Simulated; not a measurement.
# As4Pa2, revPBE: a self-consistent calculation at fixed positions

Program: an electronic-structure code (development build), plane waves with its own PAW datasets. The cell matches entry 8000223 of the Crystallography Open Database, at 0.988 times its volume per atom.

## Input

Lengths are in Å, energies in eV and positions fractional. Keys for the starting density, mixing and convergence are left out.

```yaml
crystal:
  lattice:
    - [3.952255, 0.0, 0.0]
    - [0.0, 3.952255, 0.0]
    - [0.0, 0.0, 8.094753]
  atoms:
    - { symbol: As, position: [0.0, 0.5, 0.33] }
    - { symbol: As, position: [0.5, 0.0, 0.67] }
    - { symbol: As, position: [0.0, 0.0, 0.0] }
    - { symbol: As, position: [0.5, 0.5, 0.0] }
    - { symbol: Pa, position: [0.0, 0.5, 0.735] }
    - { symbol: Pa, position: [0.5, 0.0, 0.265] }
kpoints:
  mp_grid: { grid: [5, 5, 3], shift: [0.5, 0.5, 0.5] }
magnetization:
  spin_polarized: false
scf:
  occupations: { method: gaussian, width: 0.2216 }
  lower_state_search: "off"
hamiltonian:
  pseudopotentials: { kind: paw }
  xc: revpbe
basis:
  ecutwfc: 420
```

## Result

- Free energy: -46768.2143 eV per cell, -7794.7024 eV per atom (its zero depends on the PAW datasets)
- Energy extrapolated to zero smearing: -46768.1736 eV per cell
- Valence electrons: 86
- k-points at the start of the run: 12
- Spin: not polarised

Electrons near each atom are the smooth valence density's integral over a sphere (radii in Å: As 1.40, Pa 1.40). The spheres may overlap, only waves up to 11 Å⁻¹ are summed, and the values aren't ionic charges.

| Atom | Electrons |
|---|---|
| As 1 | 14.30 |
| As 2 | 14.30 |
| As 3 | 14.23 |
| As 4 | 14.23 |
| Pa 5 | 9.79 |
| Pa 6 | 9.79 |

Long-wave Fourier components of the smooth valence density, as its integral over the cell times exp(-iG·r), in electrons:

| h k l | d, Å | Re | Im |
|---|---|---|---|
| 0 0 1 | 8.095 | 12.5 | 0.00 |
| 0 0 2 | 4.047 | -3.30 | 0.00 |
| 0 1 1 | 3.551 | 0.00 | 7.42 |
| 0 1 -1 | 3.551 | 0.00 | -7.42 |
| 1 0 1 | 3.551 | 0.00 | -7.42 |
| 1 0 -1 | 3.551 | 0.00 | 7.42 |
| 0 1 2 | 2.828 | 0.00 | -15.0 |
| 0 1 -2 | 2.828 | 0.00 | 15.0 |
| 1 0 2 | 2.828 | 0.00 | 15.0 |
| 1 0 -2 | 2.828 | 0.00 | -15.0 |
| 1 1 0 | 2.795 | -8.03 | 0.00 |
| 1 -1 0 | 2.795 | -8.03 | 0.00 |
| 0 0 3 | 2.698 | 39.3 | 0.00 |
| 1 1 1 | 2.642 | 27.8 | 0.00 |

This state isn't known to be the ground state.
